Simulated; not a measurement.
# BBaF6, a composed functional: a self-consistent calculation at fixed positions

Program: an electronic-structure code (development build), plane waves with its own PAW datasets. The cell is a known structure type with other elements put in, at an estimated volume. It was generated, and needn't be a real material.

## Input

Lengths are in Å, energies in eV and positions fractional. Keys for the starting density, mixing and convergence are left out.

```yaml
crystal:
  lattice:
    - [4.604532, 0.0, 0.0]
    - [-0.63844, 4.560057, 0.0]
    - [-0.63844, -0.73405, 4.500586]
  atoms:
    - { symbol: B, position: [0.0, 0.0, 0.0] }
    - { symbol: Ba, position: [0.5, 0.5, 0.5] }
    - { symbol: F, position: [0.746, 0.746, 0.085] }
    - { symbol: F, position: [0.085, 0.746, 0.746] }
    - { symbol: F, position: [0.746, 0.085, 0.746] }
    - { symbol: F, position: [0.254, 0.254, 0.915] }
    - { symbol: F, position: [0.254, 0.915, 0.254] }
    - { symbol: F, position: [0.915, 0.254, 0.254] }
kpoints:
  mp_grid: { grid: [4, 4, 4], shift: [0.0, 0.0, 0.0] }
magnetization:
  spin_polarized: false
scf:
  occupations: { method: fermi_dirac }
  lower_state_search: "off"
hamiltonian:
  pseudopotentials: { kind: paw }
  xc: { exchange: r2scan, correlation: pbe }
basis:
  ecutwfc: 500
```

## Result

- Free energy: -10983.2999 eV per cell, -1372.9125 eV per atom (its zero depends on the PAW datasets)
- Energy extrapolated to zero smearing: -10983.2054 eV per cell
- Valence electrons: 55
- k-points at the start of the run: 13
- Spin: not polarised

Electrons near each atom are the smooth valence density's integral over a sphere (radii in Å: B 1.15, Ba 1.40, F 0.96). The spheres may overlap, only waves up to 11 Å⁻¹ are summed, and the values aren't ionic charges.

| Atom | Electrons |
|---|---|
| B 1 | 3.45 |
| Ba 2 | 7.36 |
| F 3 | 6.72 |
| F 4 | 6.72 |
| F 5 | 6.72 |
| F 6 | 6.72 |
| F 7 | 6.72 |
| F 8 | 6.72 |

Long-wave Fourier components of the smooth valence density, as its integral over the cell times exp(-iG·r), in electrons:

| h k l | d, Å | Re | Im |
|---|---|---|---|
| 1 0 0 | 4.501 | 6.08 | 0.00 |
| 0 0 1 | 4.501 | 6.08 | 0.00 |
| 0 1 0 | 4.501 | 6.08 | 0.00 |
| 1 0 -1 | 3.474 | 4.86 | 0.00 |
| 1 -1 0 | 3.474 | 4.86 | 0.00 |
| 0 1 -1 | 3.474 | 4.86 | 0.00 |
| 0 1 1 | 2.954 | 3.99 | 0.00 |
| 1 0 1 | 2.954 | 3.99 | 0.00 |
| 1 1 0 | 2.954 | 3.99 | 0.00 |
| 1 -1 1 | 2.750 | 7.11 | 0.00 |
| 1 -1 -1 | 2.750 | 7.11 | 0.00 |
| 1 1 -1 | 2.750 | 7.11 | 0.00 |
| 1 1 1 | 2.260 | -25.1 | 0.00 |
| 2 0 0 | 2.250 | -11.5 | 0.00 |

This state isn't known to be the ground state.
